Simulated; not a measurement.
# As8, a composed functional: a self-consistent calculation at fixed positions

Program: an electronic-structure code (development build), plane waves with its own PAW datasets. The cell is a known structure type with other elements put in, then strained and with its atoms displaced. It was generated, and needn't be a real material.

## Input

Lengths are in Å, energies in eV and positions fractional. Keys for the starting density, mixing and convergence are left out.

```yaml
crystal:
  lattice:
    - [1.813249, 3.424638, -0.038824]
    - [-2.093704, 3.586559, -0.041707]
    - [0.009716, -0.156679, 13.031149]
  atoms:
    - { symbol: As, position: [0.991032, 0.001798, 0.003441] }
    - { symbol: As, position: [0.019844, 0.996194, 0.500359] }
    - { symbol: As, position: [0.333195, 0.336637, 0.741926] }
    - { symbol: As, position: [0.67503, 0.67307, 0.250415] }
    - { symbol: As, position: [0.362821, 0.319009, 0.131301] }
    - { symbol: As, position: [0.659128, 0.652033, 0.625526] }
    - { symbol: As, position: [0.324503, 0.33076, 0.374438] }
    - { symbol: As, position: [0.681002, 0.659395, 0.883658] }
kpoints:
  mp_grid: { grid: [6, 5, 2], shift: [0.0, 0.5, 0.0] }
magnetization:
  spin_polarized: false
scf:
  occupations: { method: gaussian, width: 0.0429 }
  lower_state_search: "off"
hamiltonian:
  pseudopotentials: { kind: paw }
  xc: { exchange: rpbe, correlation: pbe }
basis:
  ecutwfc: 420
```

## Result

- Free energy: -38893.9625 eV per cell, -4861.7453 eV per atom (its zero depends on the PAW datasets)
- Energy extrapolated to zero smearing: -38893.9600 eV per cell
- Valence electrons: 120
- k-points at the start of the run: 32
- Spin: not polarised

Electrons near each atom are the smooth valence density's integral over a sphere (radii in Å: As 1.40). The spheres may overlap, only waves up to 11 Å⁻¹ are summed, and the values aren't ionic charges.

| Atom | Electrons |
|---|---|
| As 1 | 13.83 |
| As 2 | 13.82 |
| As 3 | 13.78 |
| As 4 | 13.83 |
| As 5 | 13.82 |
| As 6 | 13.84 |
| As 7 | 13.79 |
| As 8 | 13.74 |

Long-wave Fourier components of the smooth valence density, as its integral over the cell times exp(-iG·r), in electrons:

| h k l | d, Å | Re | Im |
|---|---|---|---|
| 0 0 1 | 13.028 | -0.58 | -1.28 |
| 0 0 2 | 6.514 | 0.30 | -1.97 |
| 0 0 3 | 4.343 | 2.61 | 1.77 |
| 0 1 0 | 3.528 | -11.0 | -0.88 |
| 1 1 0 | 3.496 | -10.4 | -0.31 |
| 0 1 -1 | 3.416 | 8.37 | 2.65 |
| 1 1 -1 | 3.397 | -8.37 | 0.09 |
| 0 1 1 | 3.396 | -6.41 | -1.40 |
| 1 1 1 | 3.357 | 8.47 | 3.40 |
| 1 0 0 | 3.292 | -10.8 | 0.57 |
| 0 0 4 | 3.257 | 0.10 | 4.94 |
| 1 0 -1 | 3.200 | 6.36 | 3.60 |
| 1 0 1 | 3.184 | -6.82 | 5.06 |
| 0 1 -2 | 3.118 | 31.8 | 1.66 |

This state isn't known to be the ground state.
